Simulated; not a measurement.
# Ho4Si4, PBE +U: a self-consistent calculation at fixed positions

Program: an electronic-structure code (development build), plane waves with its own PAW datasets. The cell is a known structure type with other elements put in, at an estimated volume. It was generated, and needn't be a real material.

## Input

Lengths are in Å, energies in eV and positions fractional. Keys for the starting density, mixing and convergence are left out.

```yaml
crystal:
  lattice:
    - [4.04502572, 0.0, 0.0]
    - [0.0, 7.25823894, 0.0]
    - [0.0, 0.0, 5.55995374]
  atoms:
    - { symbol: Ho, position: [0.0, 0.5, 0.0] }
    - { symbol: Ho, position: [0.5, 0.5, 0.5] }
    - { symbol: Si, position: [0.0, 0.766, 0.625] }
    - { symbol: Si, position: [0.0, 0.234, 0.625] }
    - { symbol: Si, position: [0.5, 0.288, 0.078] }
    - { symbol: Si, position: [0.5, 0.712, 0.078] }
    - { symbol: Ho, position: [0.5, 0.0, 0.5] }
    - { symbol: Ho, position: [0.0, 0.0, 0.0] }
kpoints:
  mp_grid: { grid: [5, 3, 3], shift: [0.5, 0.0, 0.5] }
magnetization:
  spin_polarized: true
scf:
  occupations: { method: fermi_dirac }
hamiltonian:
  pseudopotentials: { kind: paw }
  xc: pbe
  hubbard:
    projectors: all-electron-ortho-atomic
    sites: [{ species: Ho, l: f, u_eff: 3.51 }]
basis:
  ecutwfc: 420
```

## Result

- Free energy: -47819.0411 eV per cell, -5977.3801 eV per atom (its zero depends on the PAW datasets)
- Energy extrapolated to zero smearing: -47818.9426 eV per cell
- Valence electrons: 100
- k-points at the start of the run: 23 (the crystal's symmetry wasn't imposed)
- Spin: collinear
- Total spin moment of the cell: about 16.3 μB

Electrons near each atom are the smooth valence density's integral over a sphere (radii in Å: Ho 1.40, Si 1.40). The spheres may overlap, only waves up to 11 Å⁻¹ are summed, and the values aren't ionic charges. The spin moments are the program's own, from other spheres that don't overlap.

| Atom | Electrons | Spin moment, μB |
|---|---|---|
| Ho 1 | 19.26 | 3.98 |
| Ho 2 | 18.95 | 3.98 |
| Si 3 | 3.43 | 0.00 |
| Si 4 | 3.43 | 0.00 |
| Si 5 | 3.43 | 0.00 |
| Si 6 | 3.43 | 0.00 |
| Ho 7 | 19.00 | 4.00 |
| Ho 8 | 18.97 | 3.98 |

Long-wave Fourier components of the smooth valence density, as its integral over the cell times exp(-iG·r), in electrons:

| h k l | d, Å | Re | Im |
|---|---|---|---|
| 0 1 0 | 7.258 | -0.93 | 0.00 |
| 0 0 1 | 5.560 | 1.05 | 1.39 |
| 0 1 1 | 4.414 | -1.36 | 0.85 |
| 0 1 -1 | 4.414 | -1.36 | -0.85 |
| 1 0 0 | 4.045 | 0.09 | 0.00 |
| 0 2 0 | 3.629 | 53.9 | 0.00 |
| 1 1 0 | 3.533 | 1.09 | 0.00 |
| 1 -1 0 | 3.533 | 1.09 | 0.00 |
| 1 0 1 | 3.271 | 52.5 | 3.42 |
| 1 0 -1 | 3.271 | 52.5 | -3.42 |
| 0 2 1 | 3.039 | -0.14 | -0.52 |
| 0 2 -1 | 3.039 | -0.14 | 0.52 |
| 1 1 1 | 2.982 | 0.27 | -0.06 |
| 1 1 -1 | 2.982 | 0.27 | 0.06 |

This state isn't known to be the ground state. An open f shell has many self-consistent states, and a run often ends in a higher one.
